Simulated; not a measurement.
# Pd4Lu4Pb2, PBE: a self-consistent calculation at fixed positions

Program: an electronic-structure code (development build), plane waves with its own PAW datasets. The cell is disordered. It was generated, and needn't be a real material.

## Input

Lengths are in Å, energies in eV and positions fractional. Keys for the starting density, mixing and convergence are left out.

```yaml
crystal:
  lattice:
    - [6.345426, 0.054051, -0.997788]
    - [-0.585745, 7.02864, 1.122454]
    - [-0.161294, -0.258424, 5.072262]
  atoms:
    - { symbol: Pd, position: [0.255277, 0.086799, 0.870405] }
    - { symbol: Pd, position: [0.267845, 0.465727, 0.743995] }
    - { symbol: Pd, position: [0.663762, 0.46472, 0.054101] }
    - { symbol: Pd, position: [0.306994, 0.753142, 0.138023] }
    - { symbol: Lu, position: [0.490976, 0.832985, 0.666148] }
    - { symbol: Lu, position: [0.395696, 0.239002, 0.377906] }
    - { symbol: Lu, position: [0.845275, 0.232781, 0.750232] }
    - { symbol: Lu, position: [0.892439, 0.650465, 0.499927] }
    - { symbol: Pb, position: [0.91033, 0.817908, 0.975095] }
    - { symbol: Pb, position: [0.958088, 0.079392, 0.30459] }
kpoints:
  mp_grid: { grid: [3, 3, 4], shift: [0.5, 0.5, 0.5] }
magnetization:
  spin_polarized: false
scf:
  occupations: { method: fermi_dirac }
  lower_state_search: "off"
hamiltonian:
  pseudopotentials: { kind: paw }
  xc: pbe
basis:
  ecutwfc: 420
```

## Result

- Free energy: -110634.3039 eV per cell, -11063.4304 eV per atom (its zero depends on the PAW datasets)
- Energy extrapolated to zero smearing: -110634.1892 eV per cell
- Valence electrons: 200
- k-points at the start of the run: 18
- Spin: not polarised

Electrons near each atom are the smooth valence density's integral over a sphere (radii in Å: Pd 1.40, Lu 1.40, Pb 1.40). The spheres may overlap, only waves up to 11 Å⁻¹ are summed, and the values aren't ionic charges.

| Atom | Electrons |
|---|---|
| Pd 1 | 17.39 |
| Pd 2 | 17.27 |
| Pd 3 | 17.25 |
| Pd 4 | 17.29 |
| Lu 5 | 22.95 |
| Lu 6 | 22.91 |
| Lu 7 | 23.01 |
| Lu 8 | 22.99 |
| Pb 9 | 12.53 |
| Pb 10 | 12.33 |

Long-wave Fourier components of the smooth valence density, as its integral over the cell times exp(-iG·r), in electrons:

| h k l | d, Å | Re | Im |
|---|---|---|---|
| 0 1 0 | 7.077 | 0.04 | -1.14 |
| 1 0 0 | 6.291 | -4.92 | -6.49 |
| 0 0 1 | 4.970 | -6.00 | 26.0 |
| 1 -1 0 | 4.897 | 4.64 | -13.9 |
| 1 1 0 | 4.529 | -1.69 | -13.1 |
| 1 0 -1 | 4.289 | 4.49 | -6.86 |
| 0 1 1 | 4.259 | 6.32 | 2.92 |
| 1 -1 -1 | 3.908 | 38.6 | 16.4 |
| 0 1 -1 | 3.900 | -0.64 | -0.90 |
| 1 0 1 | 3.600 | -3.75 | -3.10 |
| 0 2 0 | 3.538 | -36.3 | -8.99 |
| 1 1 -1 | 3.468 | 20.6 | -8.36 |
| 1 1 1 | 3.239 | 54.2 | -25.1 |
| 1 -2 0 | 3.193 | 3.82 | 29.1 |

This state isn't known to be the ground state.
